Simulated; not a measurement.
# Dy2Cu8P6, PBEsol: a self-consistent calculation at fixed positions

Program: an electronic-structure code (development build), plane waves with its own PAW datasets. The cell is a known structure type with other elements put in, at an estimated volume. It was generated, and needn't be a real material.

## Input

Lengths are in Å, energies in eV and positions fractional. Keys for the starting density, mixing and convergence are left out.

```yaml
crystal:
  lattice:
    - [5.684266, 0.0, 0.0]
    - [0.0, 5.684266, 0.0]
    - [0.0, 0.0, 7.221094]
  atoms:
    - { symbol: Dy, position: [0.25, 0.25, 0.02013] }
    - { symbol: Dy, position: [0.75, 0.75, 0.97987] }
    - { symbol: Cu, position: [0.48269, 0.01731, 0.67259] }
    - { symbol: Cu, position: [0.48269, 0.48269, 0.67259] }
    - { symbol: Cu, position: [0.01731, 0.48269, 0.67259] }
    - { symbol: Cu, position: [0.01731, 0.01731, 0.67259] }
    - { symbol: Cu, position: [0.98269, 0.98269, 0.32741] }
    - { symbol: Cu, position: [0.98269, 0.51731, 0.32741] }
    - { symbol: Cu, position: [0.51731, 0.51731, 0.32741] }
    - { symbol: Cu, position: [0.51731, 0.98269, 0.32741] }
    - { symbol: P, position: [0.75, 0.25, 0.8466] }
    - { symbol: P, position: [0.25, 0.75, 0.8466] }
    - { symbol: P, position: [0.25, 0.75, 0.1534] }
    - { symbol: P, position: [0.75, 0.25, 0.1534] }
    - { symbol: P, position: [0.25, 0.25, 0.4756] }
    - { symbol: P, position: [0.75, 0.75, 0.5244] }
kpoints:
  mp_grid: { grid: [3, 3, 3], shift: [0.5, 0.5, 0.0] }
magnetization:
  spin_polarized: false
scf:
  occupations: { method: fermi_dirac }
  lower_state_search: "off"
hamiltonian:
  pseudopotentials: { kind: paw }
  xc: pbesol
basis:
  ecutwfc: 420
```

## Result

- Free energy: -78144.8993 eV per cell, -4884.0562 eV per atom (its zero depends on the PAW datasets)
- Energy extrapolated to zero smearing: -78144.1387 eV per cell
- Valence electrons: 222
- k-points at the start of the run: 6
- Spin: not polarised

Electrons near each atom are the smooth valence density's integral over a sphere (radii in Å: Dy 1.40, Cu 1.40, P 1.39). The spheres may overlap, only waves up to 11 Å⁻¹ are summed, and the values aren't ionic charges.

| Atom | Electrons |
|---|---|
| Dy 1 | 17.99 |
| Dy 2 | 17.99 |
| Cu 3 | 18.93 |
| Cu 4 | 18.93 |
| Cu 5 | 18.93 |
| Cu 6 | 18.93 |
| Cu 7 | 18.93 |
| Cu 8 | 18.93 |
| Cu 9 | 18.93 |
| Cu 10 | 18.93 |
| P 11 | 4.84 |
| P 12 | 4.84 |
| P 13 | 4.84 |
| P 14 | 4.84 |
| P 15 | 4.91 |
| P 16 | 4.91 |

Long-wave Fourier components of the smooth valence density, as its integral over the cell times exp(-iG·r), in electrons:

| h k l | d, Å | Re | Im |
|---|---|---|---|
| 0 0 1 | 7.221 | -30.1 | 0.00 |
| 0 1 1 | 4.466 | 7.82 | 0.00 |
| 0 1 -1 | 4.466 | -7.82 | 0.00 |
| 1 0 1 | 4.466 | 7.82 | 0.00 |
| 1 0 -1 | 4.466 | -7.82 | 0.00 |
| 1 1 0 | 4.019 | -26.1 | 0.00 |
| 1 -1 0 | 4.019 | 26.1 | 0.00 |
| 0 0 2 | 3.611 | -41.7 | 0.00 |
| 1 1 1 | 3.512 | -17.1 | 0.00 |
| 1 1 -1 | 3.512 | -17.1 | 0.00 |
| 1 -1 1 | 3.512 | 17.1 | 0.00 |
| 1 -1 -1 | 3.512 | 17.1 | 0.00 |
| 0 1 2 | 3.048 | -15.9 | 0.00 |
| 0 1 -2 | 3.048 | 15.9 | 0.00 |

This state isn't known to be the ground state.
